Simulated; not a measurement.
# Cs4Hg4F12, r2SCAN: a self-consistent calculation at fixed positions

Program: an electronic-structure code (development build), plane waves with its own PAW datasets. The cell is strained, with displaced atoms. It was generated, and needn't be a real material.

## Input

Lengths are in Å, energies in eV and positions fractional. Keys for the starting density, mixing and convergence are left out.

```yaml
crystal:
  lattice:
    - [9.161843, 4.590629, 0.054316]
    - [0.01333, 9.1546, -0.047344]
    - [0.038994, -0.023672, 4.537869]
  atoms:
    - { symbol: Cs, position: [0.991518, 0.010999, 0.000752] }
    - { symbol: Cs, position: [0.018906, 0.497809, 0.990305] }
    - { symbol: Cs, position: [0.489678, 0.246615, 0.987228] }
    - { symbol: Cs, position: [0.483309, 0.759671, 0.024211] }
    - { symbol: Hg, position: [0.245106, 0.115505, 0.517155] }
    - { symbol: Hg, position: [0.251513, 0.601861, 0.514105] }
    - { symbol: Hg, position: [0.754731, 0.39056, 0.493662] }
    - { symbol: Hg, position: [0.754826, 0.856163, 0.504758] }
    - { symbol: F, position: [0.005166, 0.263298, 0.490153] }
    - { symbol: F, position: [0.006482, 0.738125, 0.456647] }
    - { symbol: F, position: [0.490171, 0.001633, 0.520359] }
    - { symbol: F, position: [0.501726, 0.49334, 0.480144] }
    - { symbol: F, position: [0.246336, 0.369826, 0.518988] }
    - { symbol: F, position: [0.267632, 0.85194, 0.508777] }
    - { symbol: F, position: [0.751325, 0.115864, 0.504209] }
    - { symbol: F, position: [0.749381, 0.623133, 0.523007] }
    - { symbol: F, position: [0.256945, 0.124162, 0.966704] }
    - { symbol: F, position: [0.240985, 0.635414, 0.028002] }
    - { symbol: F, position: [0.758472, 0.374689, 0.96568] }
    - { symbol: F, position: [0.761548, 0.859409, 0.001147] }
kpoints:
  mp_grid: { grid: [2, 3, 4], shift: [0.5, 0.5, 0.5] }
magnetization:
  spin_polarized: false
scf:
  occupations: { method: fermi_dirac }
  lower_state_search: "off"
hamiltonian:
  pseudopotentials: { kind: paw }
  xc: r2scan
basis:
  ecutwfc: 500
```

## Result

- Free energy: -87780.3326 eV per cell, -4389.0166 eV per atom (its zero depends on the PAW datasets)
- Energy extrapolated to zero smearing: -87780.3326 eV per cell
- Valence electrons: 200
- k-points at the start of the run: 12
- Spin: not polarised

Electrons near each atom are the smooth valence density's integral over a sphere (radii in Å: Cs 1.40, Hg 1.40, F 0.96). The spheres may overlap, only waves up to 11 Å⁻¹ are summed, and the values aren't ionic charges.

| Atom | Electrons |
|---|---|
| Cs 1 | 6.68 |
| Cs 2 | 6.70 |
| Cs 3 | 6.69 |
| Cs 4 | 6.69 |
| Hg 5 | 18.50 |
| Hg 6 | 18.44 |
| Hg 7 | 18.43 |
| Hg 8 | 18.38 |
| F 9 | 6.70 |
| F 10 | 6.70 |
| F 11 | 6.69 |
| F 12 | 6.69 |
| F 13 | 6.72 |
| F 14 | 6.69 |
| F 15 | 6.66 |
| F 16 | 6.74 |
| F 17 | 6.73 |
| F 18 | 6.70 |
| F 19 | 6.70 |
| F 20 | 6.69 |

Long-wave Fourier components of the smooth valence density, as the integral over the cell of the density times exp(-iG·r), in electrons:

| h k l | d, Å | Re | Im |
|---|---|---|---|
| 1 0 0 | 9.154 | 1.87 | -2.66 |
| 1 1 0 | 8.198 | -5.54 | -1.80 |
| 0 1 0 | 8.178 | -4.80 | 2.09 |
| 2 1 0 | 5.085 | 1.58 | 0.61 |
| 1 -1 0 | 5.071 | 1.14 | -0.50 |
| 1 2 0 | 4.577 | -66.2 | -4.33 |
| 2 0 0 | 4.577 | -67.7 | 4.68 |
| 0 0 1 | 4.537 | -67.5 | 4.49 |
| 2 2 0 | 4.099 | -7.24 | -0.38 |
| 1 0 1 | 4.093 | 2.39 | -1.93 |
| 0 2 0 | 4.089 | 2.32 | 0.09 |
| 1 0 -1 | 4.038 | -1.62 | 1.13 |
| 0 1 -1 | 3.996 | 0.28 | -3.07 |
| 1 1 -1 | 3.973 | 0.59 | 6.71 |

This state isn't known to be the ground state.
